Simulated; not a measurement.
# BaThO3, Hartree-Fock: a self-consistent calculation at fixed positions

Program: an electronic-structure code (development build), plane waves with its own PAW datasets. The cell is strained, with displaced atoms. It was generated, and needn't be a real material.

## Input

Lengths are in Å, energies in eV and positions fractional. Keys for the starting density, mixing and convergence are left out.

```yaml
crystal:
  lattice:
    - [4.524893, 0.051996, -0.021993]
    - [0.051996, 4.561728, 0.012261]
    - [-0.021993, 0.012261, 4.587505]
  atoms:
    - { symbol: Ba, position: [0.027748, 0.014033, 0.034465] }
    - { symbol: Th, position: [0.514802, 0.490692, 0.495894] }
    - { symbol: O, position: [0.499398, 0.505615, 0.997293] }
    - { symbol: O, position: [0.976782, 0.49835, 0.514055] }
    - { symbol: O, position: [0.490441, 0.998712, 0.519915] }
kpoints:
  mp_grid: { grid: [2, 2, 2], shift: [0, 0, 0] }
magnetization:
  spin_polarized: false
scf:
  occupations: { method: fermi_dirac }
hamiltonian:
  pseudopotentials: { kind: paw }
  xc: hf
basis:
  ecutwfc: 420
```

## Result

The hybrid ran on the mesh above. Its free energy and density were then corrected to a 4×4×4 mesh, by adding the change that a PBE run showed between the two meshes.

- Free energy: -20647.3020 eV per cell, -4129.4604 eV per atom (its zero depends on the PAW datasets)
- Valence electrons: 40
- k-points at the start of the run: 8
- Spin: not polarised

Electrons near each atom are the smooth valence density's integral over a sphere (radii in Å: Ba 1.40, Th 1.40, O 0.95). The spheres may overlap, only waves up to 11 Å⁻¹ are summed, and the values aren't ionic charges.

| Atom | Electrons |
|---|---|
| Ba 1 | 7.22 |
| Th 2 | 8.65 |
| O 3 | 5.83 |
| O 4 | 5.88 |
| O 5 | 5.84 |

Long-wave Fourier components of the smooth valence density, as its integral over the cell times exp(-iG·r), in electrons:

| h k l | d, Å | Re | Im |
|---|---|---|---|
| 0 0 1 | 4.587 | -6.78 | -0.13 |
| 0 1 0 | 4.561 | -6.70 | -0.73 |
| 1 0 0 | 4.524 | -6.80 | 0.08 |
| 1 1 0 | 3.249 | 3.28 | -2.43 |
| 0 1 1 | 3.243 | 3.14 | -0.49 |
| 1 0 -1 | 3.237 | 3.33 | -0.54 |
| 0 1 -1 | 3.225 | 3.26 | 0.72 |
| 1 0 1 | 3.205 | 2.91 | -2.43 |
| 1 -1 0 | 3.176 | 3.10 | -1.69 |
| 1 1 -1 | 2.655 | 12.4 | 1.72 |
| 1 1 1 | 2.648 | 12.2 | -1.21 |
| 1 -1 -1 | 2.624 | 12.3 | 2.64 |
| 1 -1 1 | 2.598 | 12.2 | -0.28 |
| 0 0 2 | 2.294 | 14.4 | -2.03 |

This state isn't known to be the ground state.
